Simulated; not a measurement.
# YBaFe2O5, r2SCAN: a self-consistent calculation at fixed positions

Program: an electronic-structure code (development build), plane waves with its own PAW datasets. The cell is strained, with displaced atoms. It was generated, and needn't be a real material.

## Input

Lengths are in Å, energies in eV and positions fractional. Keys for the starting density, mixing and convergence are left out.

```yaml
crystal:
  lattice:
    - [3.880859, 0.100964, 0.069766]
    - [0.100588, 4.021206, -0.021393]
    - [0.134292, -0.041332, 7.50464]
  atoms:
    - { symbol: "Y", position: [0.961616, 0.025326, 0.49045] }
    - { symbol: Ba, position: [0.01143, 0.007016, 0.999786] }
    - { symbol: Fe, position: [0.501054, 0.495937, 0.271823] }
    - { symbol: Fe, position: [0.463859, 0.512053, 0.724036] }
    - { symbol: O, position: [0.482085, 0.523266, 0.000526] }
    - { symbol: O, position: [0.508401, 0.006859, 0.324604] }
    - { symbol: O, position: [0.499527, 0.046094, 0.691135] }
    - { symbol: O, position: [0.991753, 0.51545, 0.313232] }
    - { symbol: O, position: [0.978586, 0.499316, 0.690172] }
kpoints:
  mp_grid: { grid: [5, 5, 3], shift: [0.0, 0.5, 0.5] }
magnetization:
  spin_polarized: false
scf:
  occupations: { method: fermi_dirac }
  lower_state_search: "off"
hamiltonian:
  pseudopotentials: { kind: paw }
  xc: r2scan
basis:
  ecutwfc: 500
```

## Result

- Free energy: -21644.4928 eV per cell, -2404.9436 eV per atom (its zero depends on the PAW datasets)
- Energy extrapolated to zero smearing: -21644.3113 eV per cell
- Valence electrons: 83
- k-points at the start of the run: 38
- Spin: not polarised

Electrons near each atom are the smooth valence density's integral over a sphere (radii in Å: Y 1.40, Ba 1.40, Fe 1.40, O 0.95). The spheres may overlap, only waves up to 11 Å⁻¹ are summed, and the values aren't ionic charges.

| Atom | Electrons |
|---|---|
| Y 1 | 8.92 |
| Ba 2 | 7.37 |
| Fe 3 | 15.98 |
| Fe 4 | 16.07 |
| O 5 | 5.64 |
| O 6 | 5.72 |
| O 7 | 5.71 |
| O 8 | 5.72 |
| O 9 | 5.70 |

Long-wave Fourier components of the smooth valence density, as the integral over the cell of the density times exp(-iG·r), in electrons:

| h k l | d, Å | Re | Im |
|---|---|---|---|
| 0 0 1 | 7.501 | -8.98 | -0.34 |
| 0 1 0 | 4.017 | -19.1 | -1.16 |
| 1 0 0 | 3.875 | -18.8 | -0.90 |
| 0 0 2 | 3.750 | -21.6 | 0.96 |
| 0 1 -1 | 3.559 | -3.49 | 2.14 |
| 0 1 1 | 3.523 | -2.86 | 1.54 |
| 1 0 1 | 3.495 | 0.18 | -2.52 |
| 1 0 -1 | 3.393 | -5.29 | -2.15 |
| 1 1 0 | 2.863 | 17.0 | 3.06 |
| 0 1 -2 | 2.758 | 25.0 | -1.71 |
| 1 0 2 | 2.745 | 22.2 | 2.60 |
| 0 1 2 | 2.725 | 23.6 | 1.67 |
| 1 -1 0 | 2.720 | 15.4 | 3.33 |
| 1 1 1 | 2.691 | 4.28 | -2.07 |

This state isn't known to be the ground state. Spin polarisation was switched off, and a magnetic state may lie much lower.
